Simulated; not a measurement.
# GeBaP2O8, PBE: a self-consistent calculation at fixed positions

Program: an electronic-structure code (development build), plane waves with its own PAW datasets. The cell is strained, with displaced atoms. It was generated, and needn't be a real material.

## Input

Lengths are in Å, energies in eV and positions fractional. Keys for the starting density, mixing and convergence are left out.

```yaml
crystal:
  lattice:
    - [4.097269, 2.574633, -0.041075]
    - [4.114903, -2.602313, -0.046323]
    - [0.771005, -0.010261, -7.654426]
  atoms:
    - { symbol: Ge, position: [0.001661, 0.999771, 0.001088] }
    - { symbol: Ba, position: [0.978861, 0.013142, 0.480614] }
    - { symbol: P, position: [0.382135, 0.346719, 0.812191] }
    - { symbol: P, position: [0.652315, 0.602296, 0.19106] }
    - { symbol: O, position: [0.228215, 0.219818, 0.947859] }
    - { symbol: O, position: [0.761198, 0.801884, 0.039976] }
    - { symbol: O, position: [0.326958, 0.303531, 0.62364] }
    - { symbol: O, position: [0.679894, 0.689116, 0.384044] }
    - { symbol: O, position: [0.712345, 0.234162, 0.833043] }
    - { symbol: O, position: [0.780682, 0.237856, 0.178736] }
    - { symbol: O, position: [0.259308, 0.781846, 0.169052] }
    - { symbol: O, position: [0.240833, 0.708699, 0.830373] }
kpoints:
  mp_grid: { grid: [4, 4, 3], shift: [0.5, 0.0, 0.0] }
magnetization:
  spin_polarized: false
scf:
  occupations: { method: fermi_dirac }
  lower_state_search: "off"
hamiltonian:
  pseudopotentials: { kind: paw }
  xc: pbe
basis:
  ecutwfc: 420
```

## Result

- Free energy: -16301.3991 eV per cell, -1358.4499 eV per atom (its zero depends on the PAW datasets)
- Energy extrapolated to zero smearing: -16301.3991 eV per cell
- Valence electrons: 82
- k-points at the start of the run: 24
- Spin: not polarised

Electrons near each atom are the smooth valence density's integral over a sphere (radii in Å: Ge 1.40, Ba 1.40, P 1.39, O 0.95). The spheres may overlap, only waves up to 11 Å⁻¹ are summed, and the values aren't ionic charges.

| Atom | Electrons |
|---|---|
| Ge 1 | 14.93 |
| Ba 2 | 7.34 |
| P 3 | 10.18 |
| P 4 | 7.70 |
| O 5 | 6.05 |
| O 6 | 5.87 |
| O 7 | 5.85 |
| O 8 | 5.76 |
| O 9 | 6.03 |
| O 10 | 5.90 |
| O 11 | 5.83 |
| O 12 | 5.88 |

Long-wave Fourier components of the smooth valence density, as the integral over the cell of the density times exp(-iG·r), in electrons:

| h k l | d, Å | Re | Im |
|---|---|---|---|
| 0 0 1 | 7.646 | 21.3 | -0.53 |
| 0 1 0 | 4.385 | 12.6 | -1.51 |
| 1 0 0 | 4.359 | 9.24 | 0.75 |
| 1 1 0 | 4.081 | 18.8 | 1.94 |
| 0 1 1 | 3.908 | 22.3 | -2.00 |
| 1 0 1 | 3.884 | 21.5 | -3.66 |
| 0 0 2 | 3.823 | 10.0 | 2.18 |
| 1 1 1 | 3.778 | -1.96 | -0.90 |
| 0 1 -1 | 3.707 | -2.04 | 2.36 |
| 1 0 -1 | 3.696 | -3.55 | 1.39 |
| 1 1 -1 | 3.445 | 22.4 | 2.57 |
| 0 1 2 | 2.973 | 13.7 | -0.21 |
| 1 0 2 | 2.960 | 12.2 | 0.49 |
| 1 1 2 | 2.958 | -1.57 | -0.18 |

This state isn't known to be the ground state.
